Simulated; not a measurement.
# FeBa2O6, r2SCAN: a self-consistent calculation at fixed positions

Program: an electronic-structure code (development build), plane waves with its own PAW datasets. The cell is a crystal's, with a point defect. It was generated, and needn't be a real material.

## Input

Lengths are in Å, energies in eV and positions fractional. Keys for the starting density, mixing and convergence are left out.

```yaml
crystal:
  lattice:
    - [-2.955702, 2.9348, 4.165443]
    - [2.944919, -2.971801, 4.184012]
    - [2.98421, 3.000309, -4.19165]
  atoms:
    - { symbol: Fe, position: [0.450636, 0.455999, 0.972071] }
    - { symbol: Ba, position: [0.771002, 0.311593, 0.539075] }
    - { symbol: Ba, position: [0.261243, 0.726994, 0.524137] }
    - { symbol: O, position: [0.252117, 0.243275, 0.490986] }
    - { symbol: O, position: [0.247034, 0.758632, 0.008853] }
    - { symbol: O, position: [0.746102, 0.711231, 0.482783] }
    - { symbol: O, position: [0.718925, 0.244682, 0.95786] }
    - { symbol: O, position: [0.205278, 0.229573, 0.943983] }
    - { symbol: O, position: [0.771757, 0.793817, 0.046619] }
kpoints:
  mp_grid: { grid: [4, 4, 4], shift: [0.5, 0.5, 0.0] }
magnetization:
  spin_polarized: false
scf:
  occupations: { method: fermi_dirac }
  lower_state_search: "off"
hamiltonian:
  pseudopotentials: { kind: paw }
  xc: r2scan
basis:
  ecutwfc: 500
```

## Result

- Free energy: -19819.9566 eV per cell, -2202.2174 eV per atom (its zero depends on the PAW datasets)
- Energy extrapolated to zero smearing: -19819.7452 eV per cell
- Valence electrons: 72
- k-points at the start of the run: 32
- Spin: not polarised

Electrons near each atom are the smooth valence density's integral over a sphere (radii in Å: Fe 1.40, Ba 1.40, O 0.95). The spheres may overlap, only waves up to 11 Å⁻¹ are summed, and the values aren't ionic charges.

| Atom | Electrons |
|---|---|
| Fe 1 | 15.77 |
| Ba 2 | 7.35 |
| Ba 3 | 7.31 |
| O 4 | 5.40 |
| O 5 | 5.39 |
| O 6 | 5.41 |
| O 7 | 5.40 |
| O 8 | 5.46 |
| O 9 | 5.32 |

Long-wave Fourier components of the smooth valence density, as its integral over the cell times exp(-iG·r), in electrons:

| h k l | d, Å | Re | Im |
|---|---|---|---|
| 0 1 -1 | 4.857 | -12.5 | -0.80 |
| 1 0 -1 | 4.840 | -13.7 | -1.86 |
| 0 1 0 | 4.828 | -14.7 | -3.60 |
| 1 0 0 | 4.817 | -11.4 | -4.06 |
| 0 0 1 | 4.215 | 11.7 | 4.94 |
| 1 1 -1 | 4.175 | 11.8 | 6.36 |
| 1 -1 0 | 4.175 | 12.6 | -0.90 |
| 1 1 -2 | 2.978 | 8.62 | 3.45 |
| 1 -1 1 | 2.967 | 8.35 | 1.19 |
| 1 -1 -1 | 2.965 | 8.31 | 2.58 |
| 0 2 -1 | 2.958 | 7.42 | 8.25 |
| 1 1 0 | 2.954 | 7.44 | 4.34 |
| 2 0 -1 | 2.945 | 8.01 | 2.20 |
| 0 1 -2 | 2.545 | -16.5 | 1.45 |

This state isn't known to be the ground state.
